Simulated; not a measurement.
# Si2Ag, PBE: a self-consistent calculation at fixed positions

Program: an electronic-structure code (development build), plane waves with its own PAW datasets. The cell is a known structure type with other elements put in, at an estimated volume. It was generated, and needn't be a real material.

## Input

Lengths are in Å, energies in eV and positions fractional. Keys for the starting density, mixing and convergence are left out.

```yaml
crystal:
  lattice:
    - [2.903644, 0.0, 0.0]
    - [0.0, 2.903644, 0.0]
    - [0.0, 0.0, 5.990946]
  atoms:
    - { symbol: Si, position: [0.5, 0.5, 0.295] }
    - { symbol: Si, position: [0.5, 0.5, 0.705] }
    - { symbol: Ag, position: [0.0, 0.0, 0.0] }
kpoints:
  mp_grid: { grid: [6, 6, 3], shift: [0.5, 0.5, 0.5] }
magnetization:
  spin_polarized: false
scf:
  occupations: { method: fermi_dirac }
  lower_state_search: "off"
hamiltonian:
  pseudopotentials: { kind: paw }
  xc: pbe
basis:
  ecutwfc: 420
```

## Result

- Free energy: -8860.5849 eV per cell, -2953.5283 eV per atom (its zero depends on the PAW datasets)
- Energy extrapolated to zero smearing: -8860.5626 eV per cell
- Valence electrons: 27
- k-points at the start of the run: 12
- Spin: not polarised

Electrons near each atom are the smooth valence density's integral over a sphere (radii in Å: Si 1.40, Ag 1.40). The spheres may overlap, only waves up to 11 Å⁻¹ are summed, and the values aren't ionic charges.

| Atom | Electrons |
|---|---|
| Si 1 | 3.20 |
| Si 2 | 3.20 |
| Ag 3 | 18.32 |

Long-wave Fourier components of the smooth valence density, as its integral over the cell times exp(-iG·r), in electrons:

| h k l | d, Å | Re | Im |
|---|---|---|---|
| 0 0 1 | 5.991 | 15.3 | 0.00 |
| 0 0 2 | 2.995 | 10.9 | 0.00 |
| 0 1 0 | 2.904 | 10.4 | 0.00 |
| 1 0 0 | 2.904 | 10.4 | 0.00 |
| 0 1 1 | 2.613 | 11.6 | 0.00 |
| 0 1 -1 | 2.613 | 11.6 | 0.00 |
| 1 0 1 | 2.613 | 11.6 | 0.00 |
| 1 0 -1 | 2.613 | 11.6 | 0.00 |
| 0 1 2 | 2.085 | 8.91 | 0.00 |
| 0 1 -2 | 2.085 | 8.91 | 0.00 |
| 1 0 2 | 2.085 | 8.91 | 0.00 |
| 1 0 -2 | 2.085 | 8.91 | 0.00 |
| 1 1 0 | 2.053 | 8.75 | 0.00 |
| 1 -1 0 | 2.053 | 8.75 | 0.00 |

This state isn't known to be the ground state.
